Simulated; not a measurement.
# Os2LuSi2, PBE: a self-consistent calculation at fixed positions

Program: an electronic-structure code (development build), plane waves with its own PAW datasets. The cell is disordered. It was generated, and needn't be a real material.

## Input

Lengths are in Å, energies in eV and positions fractional. Keys for the starting density, mixing and convergence are left out.

```yaml
crystal:
  lattice:
    - [4.064414, -0.696848, -0.330529]
    - [-0.565894, 5.112887, 0.585467]
    - [-0.206506, 0.094481, 4.19638]
  atoms:
    - { symbol: Os, position: [0.901535, 0.456062, 0.008634] }
    - { symbol: Os, position: [0.006257, 0.767732, 0.467355] }
    - { symbol: Lu, position: [0.599552, 0.90206, 0.902662] }
    - { symbol: Si, position: [0.342225, 0.402765, 0.722135] }
    - { symbol: Si, position: [0.372637, 0.279591, 0.249086] }
kpoints:
  mp_grid: { grid: [5, 4, 4], shift: [0.5, 0.5, 0.0] }
magnetization:
  spin_polarized: false
scf:
  occupations: { method: fermi_dirac }
  lower_state_search: "off"
hamiltonian:
  pseudopotentials: { kind: paw }
  xc: pbe
basis:
  ecutwfc: 420
```

## Result

- Free energy: -38771.7593 eV per cell, -7754.3519 eV per atom (its zero depends on the PAW datasets)
- Energy extrapolated to zero smearing: -38771.6877 eV per cell
- Valence electrons: 65
- k-points at the start of the run: 40
- Spin: not polarised

Electrons near each atom are the smooth valence density's integral over a sphere (radii in Å: Os 1.40, Lu 1.40, Si 1.40). The spheres may overlap, only waves up to 11 Å⁻¹ are summed, and the values aren't ionic charges.

| Atom | Electrons |
|---|---|
| Os 1 | 15.27 |
| Os 2 | 14.84 |
| Lu 3 | 23.10 |
| Si 4 | 4.08 |
| Si 5 | 3.98 |

Long-wave Fourier components of the smooth valence density, as its integral over the cell times exp(-iG·r), in electrons:

| h k l | d, Å | Re | Im |
|---|---|---|---|
| 0 1 0 | 4.937 | 3.91 | 17.6 |
| 0 0 1 | 4.141 | 16.3 | 8.47 |
| 1 0 0 | 3.949 | 2.32 | 14.7 |
| 1 -1 0 | 3.591 | -12.5 | 3.37 |
| 0 1 1 | 3.357 | -3.23 | 4.10 |
| 0 1 -1 | 3.016 | 6.39 | -10.8 |
| 1 0 -1 | 3.007 | -7.34 | 24.2 |
| 1 -1 -1 | 2.970 | -1.56 | 21.6 |
| 1 1 0 | 2.744 | -20.7 | 3.34 |
| 1 0 1 | 2.729 | -17.2 | 3.56 |
| 1 -1 1 | 2.513 | -21.9 | 14.0 |
| 0 2 0 | 2.468 | 3.72 | 20.3 |
| 1 -2 0 | 2.404 | 3.91 | 14.0 |
| 1 1 -1 | 2.295 | -17.5 | -3.17 |

This state isn't known to be the ground state.
